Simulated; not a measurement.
# Ce4Tl2Co2, PBE: a self-consistent calculation at fixed positions

Program: an electronic-structure code (development build), plane waves with its own PAW datasets. The cell is disordered. It was generated, and needn't be a real material.

## Input

Lengths are in Å, energies in eV and positions fractional. Keys for the starting density, mixing and convergence are left out.

```yaml
crystal:
  lattice:
    - [7.113112, -0.115964, 0.73979]
    - [-0.229849, 6.189606, -0.424174]
    - [0.032125, -0.342622, 5.725535]
  atoms:
    - { symbol: Ce, position: [0.006992, 0.841495, 0.384326] }
    - { symbol: Ce, position: [0.616499, 0.863309, 0.824241] }
    - { symbol: Tl, position: [0.466443, 0.695667, 0.324776] }
    - { symbol: Tl, position: [0.171217, 0.978866, 0.881429] }
    - { symbol: Co, position: [0.242221, 0.275287, 0.259479] }
    - { symbol: Co, position: [0.590137, 0.269211, 0.495654] }
    - { symbol: Ce, position: [0.773315, 0.395192, 0.020203] }
    - { symbol: Ce, position: [0.241802, 0.471383, 0.780654] }
kpoints:
  mp_grid: { grid: [3, 3, 3], shift: [0.0, 0.5, 0.0] }
magnetization:
  spin_polarized: false
scf:
  occupations: { method: fermi_dirac }
  lower_state_search: "off"
hamiltonian:
  pseudopotentials: { kind: paw }
  xc: pbe
basis:
  ecutwfc: 420
```

## Result

- Free energy: -59439.1159 eV per cell, -7429.8895 eV per atom (its zero depends on the PAW datasets)
- Energy extrapolated to zero smearing: -59438.5212 eV per cell
- Valence electrons: 108
- k-points at the start of the run: 14
- Spin: not polarised

Electrons near each atom are the smooth valence density's integral over a sphere (radii in Å: Ce 1.40, Tl 1.40, Co 1.39). The spheres may overlap, only waves up to 11 Å⁻¹ are summed, and the values aren't ionic charges.

| Atom | Electrons |
|---|---|
| Ce 1 | 9.26 |
| Ce 2 | 9.33 |
| Tl 3 | 11.36 |
| Tl 4 | 11.42 |
| Co 5 | 16.15 |
| Co 6 | 16.06 |
| Ce 7 | 9.29 |
| Ce 8 | 9.34 |

Long-wave Fourier components of the smooth valence density, as its integral over the cell times exp(-iG·r), in electrons:

| h k l | d, Å | Re | Im |
|---|---|---|---|
| 1 0 0 | 7.101 | -14.1 | -13.9 |
| 0 1 0 | 6.151 | -2.55 | -11.9 |
| 0 0 1 | 5.658 | -5.60 | -8.59 |
| 1 -1 0 | 4.761 | 12.5 | -6.39 |
| 1 0 1 | 4.666 | 6.22 | -2.60 |
| 1 1 0 | 4.545 | 4.32 | 2.88 |
| 0 1 -1 | 4.444 | 10.1 | -1.32 |
| 1 0 -1 | 4.218 | 20.0 | -5.56 |
| 1 -1 1 | 3.978 | -0.58 | -6.78 |
| 0 1 1 | 3.932 | -5.41 | 12.6 |
| 1 1 -1 | 3.587 | -6.44 | -23.9 |
| 2 0 0 | 3.551 | -9.73 | -22.4 |
| 1 1 1 | 3.502 | -11.1 | -15.9 |
| 1 -1 -1 | 3.380 | 0.30 | 18.7 |

This state isn't known to be the ground state.
